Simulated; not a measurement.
# BaPt, PBE: a self-consistent calculation at fixed positions

Program: an electronic-structure code (development build), plane waves with its own PAW datasets. The cell is a known structure type with other elements put in, at an estimated volume. It was generated, and needn't be a real material.

## Input

Lengths are in Å, energies in eV and positions fractional. Keys for the starting density, mixing and convergence are left out.

```yaml
crystal:
  lattice:
    - [0.0, 3.180441, 3.180441]
    - [3.180441, 0.0, 3.180441]
    - [3.180441, 3.180441, 0.0]
  atoms:
    - { symbol: Ba, position: [0.0, 0.0, 0.0] }
    - { symbol: Pt, position: [0.5, 0.5, 0.5] }
kpoints:
  mp_grid: { grid: [5, 5, 5], shift: [0.0, 0.0, 0.0] }
magnetization:
  spin_polarized: false
scf:
  occupations: { method: methfessel_paxton, width: 0.0137 }
  lower_state_search: "off"
hamiltonian:
  pseudopotentials: { kind: paw }
  xc: pbe
basis:
  ecutwfc: 420
```

## Result

- Free energy: -18473.8588 eV per cell, -9236.9294 eV per atom (its zero depends on the PAW datasets)
- Energy extrapolated to zero smearing: -18473.8588 eV per cell
- Valence electrons: 28
- k-points at the start of the run: 10
- Spin: not polarised

Electrons near each atom are the smooth valence density's integral over a sphere (radii in Å: Ba 1.40, Pt 1.40). The spheres may overlap, only waves up to 11 Å⁻¹ are summed, and the values aren't ionic charges.

| Atom | Electrons |
|---|---|
| Ba 1 | 7.41 |
| Pt 2 | 16.96 |

Long-wave Fourier components of the smooth valence density, as the integral over the cell of the density times exp(-iG·r), in electrons:

| h k l | d, Å | Re | Im |
|---|---|---|---|
| 0 1 0 | 3.672 | -8.17 | 0.00 |
| 1 0 0 | 3.672 | -8.17 | 0.00 |
| 1 1 1 | 3.672 | -8.17 | 0.00 |
| 0 0 1 | 3.672 | -8.17 | 0.00 |
| 0 1 1 | 3.180 | 15.4 | 0.00 |
| 1 0 1 | 3.180 | 15.4 | 0.00 |
| 1 1 0 | 3.180 | 15.4 | 0.00 |
| 1 1 2 | 2.249 | 9.33 | 0.00 |
| 1 2 1 | 2.249 | 9.33 | 0.00 |
| 1 -1 0 | 2.249 | 9.33 | 0.00 |
| 2 1 1 | 2.249 | 9.33 | 0.00 |
| 0 1 -1 | 2.249 | 9.33 | 0.00 |
| 1 0 -1 | 2.249 | 9.33 | 0.00 |
| 0 1 2 | 1.918 | -5.15 | 0.00 |

This state isn't known to be the ground state.
